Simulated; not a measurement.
# Sn2Ca2N2, PBE: a self-consistent calculation at fixed positions

Program: an electronic-structure code (development build), plane waves with its own PAW datasets. The cell is a known structure type with other elements put in, then strained and with its atoms displaced. It was generated, and needn't be a real material.

## Input

Lengths are in Å, energies in eV and positions fractional. Keys for the starting density, mixing and convergence are left out.

```yaml
crystal:
  lattice:
    - [3.866172, -0.078189, -0.127441]
    - [-0.078189, 3.748114, -0.076001]
    - [-0.269804, -0.160901, 7.792972]
  atoms:
    - { symbol: Sn, position: [0.97782, 0.547125, 0.068149] }
    - { symbol: Sn, position: [0.512174, 0.026604, 0.933953] }
    - { symbol: Ca, position: [0.022019, 0.467126, 0.660087] }
    - { symbol: Ca, position: [0.465726, 0.949387, 0.362077] }
    - { symbol: "N", position: [0.006001, 0.452319, 0.328608] }
    - { symbol: "N", position: [0.518242, 0.958475, 0.676834] }
kpoints:
  mp_grid: { grid: [5, 5, 3], shift: [0.5, 0.0, 0.0] }
magnetization:
  spin_polarized: false
scf:
  occupations: { method: fermi_dirac }
  lower_state_search: "off"
hamiltonian:
  pseudopotentials: { kind: paw }
  xc: pbe
basis:
  ecutwfc: 420
```

## Result

- Free energy: -16452.3548 eV per cell, -2742.0591 eV per atom (its zero depends on the PAW datasets)
- Energy extrapolated to zero smearing: -16452.3370 eV per cell
- Valence electrons: 58
- k-points at the start of the run: 38
- Spin: not polarised

Electrons near each atom are the smooth valence density's integral over a sphere (radii in Å: Sn 1.40, Ca 1.40, N 1.02). The spheres may overlap, only waves up to 11 Å⁻¹ are summed, and the values aren't ionic charges.

| Atom | Electrons |
|---|---|
| Sn 1 | 12.54 |
| Sn 2 | 12.59 |
| Ca 3 | 8.46 |
| Ca 4 | 8.49 |
| N 5 | 4.70 |
| N 6 | 4.75 |

Long-wave Fourier components of the smooth valence density, as its integral over the cell times exp(-iG·r), in electrons:

| h k l | d, Å | Re | Im |
|---|---|---|---|
| 0 0 1 | 7.774 | 8.18 | 0.64 |
| 0 0 2 | 3.887 | 4.46 | 0.57 |
| 1 0 0 | 3.857 | 0.04 | 0.05 |
| 0 1 0 | 3.743 | 0.14 | 1.77 |
| 1 0 -1 | 3.554 | 1.02 | 7.46 |
| 0 1 -1 | 3.431 | -2.56 | -3.53 |
| 1 0 1 | 3.364 | -0.15 | -1.27 |
| 0 1 1 | 3.317 | 2.13 | 4.44 |
| 1 0 -2 | 2.837 | -2.70 | 17.4 |
| 0 1 -2 | 2.756 | -0.01 | -14.4 |
| 1 -1 0 | 2.746 | -30.4 | 0.68 |
| 1 0 2 | 2.648 | -0.17 | -13.6 |
| 0 1 2 | 2.640 | 2.83 | 15.5 |
| 1 1 0 | 2.630 | -29.3 | -1.22 |

This state isn't known to be the ground state.
